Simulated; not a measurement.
# V4Ir2, PBE: a self-consistent calculation at fixed positions

Program: an electronic-structure code (development build), plane waves with its own PAW datasets. The cell is a known structure type with other elements put in, then strained and with its atoms displaced. It was generated, and needn't be a real material.

## Input

Lengths are in Å, energies in eV and positions fractional. Keys for the starting density, mixing and convergence are left out.

```yaml
crystal:
  lattice:
    - [0.052741, 3.691441, 3.617247]
    - [3.65481, 0.025364, 3.644624]
    - [3.658951, 3.72296, 0.021223]
  atoms:
    - { symbol: V, position: [0.615649, 0.624908, 0.637295] }
    - { symbol: V, position: [0.108602, 0.622553, 0.648213] }
    - { symbol: V, position: [0.631392, 0.630349, 0.11029] }
    - { symbol: V, position: [0.637419, 0.139, 0.61747] }
    - { symbol: Ir, position: [0.004299, 0.00387, 0.999662] }
    - { symbol: Ir, position: [0.238596, 0.260993, 0.252] }
kpoints:
  mp_grid: { grid: [4, 4, 4], shift: [0.5, 0.5, 0.0] }
magnetization:
  spin_polarized: false
scf:
  occupations: { method: fermi_dirac }
  lower_state_search: "off"
hamiltonian:
  pseudopotentials: { kind: paw }
  xc: pbe
basis:
  ecutwfc: 420
```

## Result

- Free energy: -35520.1588 eV per cell, -5920.0265 eV per atom (its zero depends on the PAW datasets)
- Energy extrapolated to zero smearing: -35520.0677 eV per cell
- Valence electrons: 86
- k-points at the start of the run: 32
- Spin: not polarised

Electrons near each atom are the smooth valence density's integral over a sphere (radii in Å: V 1.40, Ir 1.40). The spheres may overlap, only waves up to 11 Å⁻¹ are summed, and the values aren't ionic charges.

| Atom | Electrons |
|---|---|
| V 1 | 12.26 |
| V 2 | 12.31 |
| V 3 | 12.29 |
| V 4 | 12.27 |
| Ir 5 | 15.60 |
| Ir 6 | 15.60 |

Long-wave Fourier components of the smooth valence density, as its integral over the cell times exp(-iG·r), in electrons:

| h k l | d, Å | Re | Im |
|---|---|---|---|
| 1 1 1 | 4.251 | -2.20 | -1.36 |
| 0 0 1 | 4.217 | 0.29 | 3.46 |
| 0 1 0 | 4.212 | -3.00 | 0.80 |
| 1 0 0 | 4.169 | 0.51 | 2.43 |
| 1 0 1 | 3.694 | -0.55 | -1.00 |
| 0 1 1 | 3.630 | -2.11 | 0.78 |
| 1 1 0 | 3.620 | 0.28 | -0.78 |
| 1 1 2 | 2.610 | 17.0 | -2.55 |
| 0 1 -1 | 2.588 | 16.9 | 3.02 |
| 2 1 1 | 2.583 | 16.7 | -2.60 |
| 1 2 1 | 2.581 | 16.9 | 0.17 |
| 1 -1 0 | 2.569 | 16.7 | 0.79 |
| 1 0 -1 | 2.546 | 16.7 | -0.29 |
| 2 1 2 | 2.231 | 16.6 | -15.7 |

This state isn't known to be the ground state.
